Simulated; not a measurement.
# B6Cs2H6Se, r2SCAN: a self-consistent calculation at fixed positions

Program: an electronic-structure code (development build), plane waves with its own PAW datasets. The cell is a crystal's, with a point defect. It was generated, and needn't be a real material.

## Input

Lengths are in Å, energies in eV and positions fractional. Keys for the starting density, mixing and convergence are left out.

```yaml
crystal:
  lattice:
    - [-0.045844, 4.750028, 4.780321]
    - [4.83144, 0.017426, 4.717052]
    - [4.875617, 4.730935, -0.026751]
  atoms:
    - { symbol: B, position: [0.859492, 0.14134, 0.146278] }
    - { symbol: B, position: [0.140436, 0.856555, 0.132067] }
    - { symbol: B, position: [0.118602, 0.871148, 0.871756] }
    - { symbol: B, position: [0.866625, 0.134809, 0.86932] }
    - { symbol: B, position: [0.144129, 0.142786, 0.863234] }
    - { symbol: B, position: [0.86698, 0.870172, 0.125296] }
    - { symbol: Cs, position: [0.237224, 0.263002, 0.256388] }
    - { symbol: Cs, position: [0.764783, 0.750988, 0.748091] }
    - { symbol: H, position: [0.755308, 0.244099, 0.253226] }
    - { symbol: H, position: [0.24858, 0.742366, 0.260467] }
    - { symbol: H, position: [0.258561, 0.750575, 0.746081] }
    - { symbol: H, position: [0.750205, 0.251834, 0.743741] }
    - { symbol: H, position: [0.260399, 0.261255, 0.7424] }
    - { symbol: H, position: [0.7424, 0.754178, 0.248889] }
    - { symbol: Se, position: [0.453782, 0.49428, 0.422614] }
kpoints:
  mp_grid: { grid: [3, 4, 3], shift: [0.5, 0.5, 0.5] }
magnetization:
  spin_polarized: false
scf:
  occupations: { method: methfessel_paxton, width: 0.1599 }
  lower_state_search: "off"
hamiltonian:
  pseudopotentials: { kind: paw }
  xc: r2scan
basis:
  ecutwfc: 500
```

## Result

- Free energy: -17884.6617 eV per cell, -1192.3108 eV per atom (its zero depends on the PAW datasets)
- Energy extrapolated to zero smearing: -17884.6622 eV per cell
- Valence electrons: 58
- k-points at the start of the run: 18
- Spin: not polarised

Electrons near each atom are the smooth valence density's integral over a sphere (radii in Å: B 1.15, Cs 1.40, H 0.66, Se 1.40). The spheres may overlap, only waves up to 11 Å⁻¹ are summed, and the values aren't ionic charges.

| Atom | Electrons |
|---|---|
| B 1 | 3.31 |
| B 2 | 3.31 |
| B 3 | 3.42 |
| B 4 | 3.43 |
| B 5 | 3.24 |
| B 6 | 3.48 |
| Cs 7 | 6.70 |
| Cs 8 | 6.69 |
| H 9 | 0.95 |
| H 10 | 0.85 |
| H 11 | 0.77 |
| H 12 | 0.82 |
| H 13 | 0.85 |
| H 14 | 0.82 |
| Se 15 | 14.86 |

Long-wave Fourier components of the smooth valence density, as its integral over the cell times exp(-iG·r), in electrons:

| h k l | d, Å | Re | Im |
|---|---|---|---|
| 1 0 0 | 5.579 | -2.94 | -4.01 |
| 0 0 1 | 5.548 | -3.22 | -6.67 |
| 1 1 1 | 5.509 | -0.74 | -10.3 |
| 0 1 0 | 5.482 | -5.21 | -0.63 |
| 0 1 1 | 4.876 | 10.6 | 7.49 |
| 1 1 0 | 4.761 | 11.6 | 5.15 |
| 1 0 1 | 4.732 | 8.85 | 9.88 |
| 1 0 -1 | 3.439 | 19.9 | -2.14 |
| 1 -1 0 | 3.396 | 19.9 | 3.49 |
| 1 1 2 | 3.395 | 11.5 | 10.8 |
| 1 2 1 | 3.375 | 15.5 | 8.22 |
| 2 1 1 | 3.369 | 13.3 | 10.1 |
| 0 1 -1 | 3.343 | 18.9 | -5.21 |
| 1 -1 -1 | 2.943 | -10.1 | 2.03 |

This state isn't known to be the ground state.
